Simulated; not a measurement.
# MgBr2, ωPBEh: a self-consistent calculation at fixed positions

Program: an electronic-structure code (development build), plane waves with its own PAW datasets. The cell matches entry 9009107 of the Crystallography Open Database, at 1.030 times its volume per atom.

## Input

Lengths are in Å, energies in eV and positions fractional. Keys for the starting density, mixing and convergence are left out.

```yaml
crystal:
  lattice:
    - [3.847399, 0.0, 0.0]
    - [-1.923699, 3.331948, 0.0]
    - [0.0, 0.0, 6.321448]
  atoms:
    - { symbol: Mg, position: [0.0, 0.0, 0.0] }
    - { symbol: Br, position: [0.33333, 0.66667, 0.25] }
    - { symbol: Br, position: [0.66667, 0.33333, 0.75] }
kpoints:
  mp_grid: { grid: [3, 3, 2], shift: [0, 0, 0] }
magnetization:
  spin_polarized: false
scf:
  occupations: { method: fermi_dirac }
hamiltonian:
  pseudopotentials: { kind: paw }
  xc: wpbeh
basis:
  ecutwfc: 420
```

## Result

The hybrid ran on the mesh above. Its free energy and density were then corrected to a 5×5×3 mesh, by adding the change that a PBE run showed between the two meshes.

- Free energy: -7498.5196 eV per cell, -2499.5065 eV per atom (its zero depends on the PAW datasets)
- Valence electrons: 24
- k-points at the start of the run: 6
- Spin: not polarised

Electrons near each atom are the smooth valence density's integral over a sphere (radii in Å: Mg 1.40, Br 1.40). The spheres may overlap, only waves up to 11 Å⁻¹ are summed, and the values aren't ionic charges.

| Atom | Electrons |
|---|---|
| Mg 1 | 8.80 |
| Br 2 | 6.13 |
| Br 3 | 6.13 |

Long-wave Fourier components of the smooth valence density, as its integral over the cell times exp(-iG·r), in electrons:

| h k l | d, Å | Re | Im |
|---|---|---|---|
| 0 0 1 | 6.321 | 8.84 | 0.00 |
| 1 0 0 | 3.332 | 3.89 | 0.00 |
| 1 -1 0 | 3.332 | 3.89 | 0.00 |
| 0 1 0 | 3.332 | 3.89 | 0.00 |
| 0 0 2 | 3.161 | 0.90 | 0.00 |
| 0 1 1 | 2.948 | 11.7 | 0.00 |
| 0 1 -1 | 2.948 | 2.12 | 0.00 |
| 1 0 1 | 2.948 | 2.12 | 0.00 |
| 1 0 -1 | 2.948 | 11.7 | 0.00 |
| 1 -1 1 | 2.948 | 11.7 | 0.00 |
| 1 -1 -1 | 2.948 | 2.12 | 0.00 |
| 1 0 2 | 2.293 | 7.52 | 0.00 |
| 1 0 -2 | 2.293 | 7.72 | 0.00 |
| 0 1 2 | 2.293 | 7.72 | 0.00 |

This state isn't known to be the ground state.
